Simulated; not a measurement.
# Ca2Re2F8O4, revPBE: a self-consistent calculation at fixed positions

Program: an electronic-structure code (development build), plane waves with its own PAW datasets. The cell is a known structure type with other elements put in, at an estimated volume. It was generated, and needn't be a real material.

## Input

Lengths are in Å, energies in eV and positions fractional. Keys for the starting density, mixing and convergence are left out.

```yaml
crystal:
  lattice:
    - [4.976992, 0.0, 0.0]
    - [-2.35447, 6.444358, 0.0]
    - [-0.595617, -1.661157, 6.80516]
  atoms:
    - { symbol: Ca, position: [0.3562, 0.3876, 0.2225] }
    - { symbol: Ca, position: [0.6438, 0.6124, 0.7775] }
    - { symbol: Re, position: [0.9945, 0.8281, 0.3384] }
    - { symbol: Re, position: [0.0055, 0.1719, 0.6616] }
    - { symbol: F, position: [0.2315, 0.6851, 0.2942] }
    - { symbol: F, position: [0.7685, 0.3149, 0.7058] }
    - { symbol: F, position: [0.1998, 0.0205, 0.208] }
    - { symbol: F, position: [0.8002, 0.9795, 0.792] }
    - { symbol: F, position: [0.7342, 0.6746, 0.1146] }
    - { symbol: F, position: [0.2658, 0.3254, 0.8854] }
    - { symbol: F, position: [0.2343, 0.3701, 0.5394] }
    - { symbol: F, position: [0.7657, 0.6299, 0.4606] }
    - { symbol: O, position: [0.7835, 0.2524, 0.1499] }
    - { symbol: O, position: [0.2165, 0.7476, 0.8501] }
    - { symbol: O, position: [0.2202, 0.9948, 0.5884] }
    - { symbol: O, position: [0.7798, 0.0052, 0.4116] }
kpoints:
  mp_grid: { grid: [4, 3, 3], shift: [0.5, 0.5, 0.5] }
magnetization:
  spin_polarized: false
scf:
  occupations: { method: cold, width: 0.0233 }
  lower_state_search: "off"
hamiltonian:
  pseudopotentials: { kind: paw }
  xc: revpbe
basis:
  ecutwfc: 420
```

## Result

- Free energy: -34144.8688 eV per cell, -2134.0543 eV per atom (its zero depends on the PAW datasets)
- Energy extrapolated to zero smearing: -34144.8686 eV per cell
- Valence electrons: 130
- k-points at the start of the run: 18
- Spin: not polarised

Electrons near each atom are the smooth valence density's integral over a sphere (radii in Å: Ca 1.40, Re 1.40, F 0.96, O 0.95). The spheres may overlap, only waves up to 11 Å⁻¹ are summed, and the values aren't ionic charges.

| Atom | Electrons |
|---|---|
| Ca 1 | 8.44 |
| Ca 2 | 8.44 |
| Re 3 | 15.35 |
| Re 4 | 15.35 |
| F 5 | 6.83 |
| F 6 | 6.83 |
| F 7 | 6.80 |
| F 8 | 6.80 |
| F 9 | 6.83 |
| F 10 | 6.83 |
| F 11 | 6.84 |
| F 12 | 6.84 |
| O 13 | 5.35 |
| O 14 | 5.35 |
| O 15 | 5.75 |
| O 16 | 5.75 |

Long-wave Fourier components of the smooth valence density, as its integral over the cell times exp(-iG·r), in electrons:

| h k l | d, Å | Re | Im |
|---|---|---|---|
| 0 0 1 | 6.805 | -16.5 | 0.00 |
| 0 1 0 | 6.261 | 3.28 | 0.00 |
| 0 1 -1 | 5.272 | -26.2 | 0.00 |
| 1 0 0 | 4.612 | 22.6 | 0.00 |
| 1 -1 0 | 4.610 | 29.6 | 0.00 |
| 1 0 -1 | 4.146 | -5.98 | 0.00 |
| 0 1 1 | 4.144 | 9.11 | 0.00 |
| 1 -1 1 | 3.836 | -22.4 | 0.00 |
| 1 -1 -1 | 3.797 | 12.1 | 0.00 |
| 1 0 1 | 3.557 | -20.7 | 0.00 |
| 0 0 2 | 3.403 | -26.4 | 0.00 |
| 0 1 -2 | 3.340 | 21.5 | 0.00 |
| 1 1 0 | 3.194 | 11.6 | 0.00 |
| 1 1 -1 | 3.194 | -17.5 | 0.00 |

This state isn't known to be the ground state.
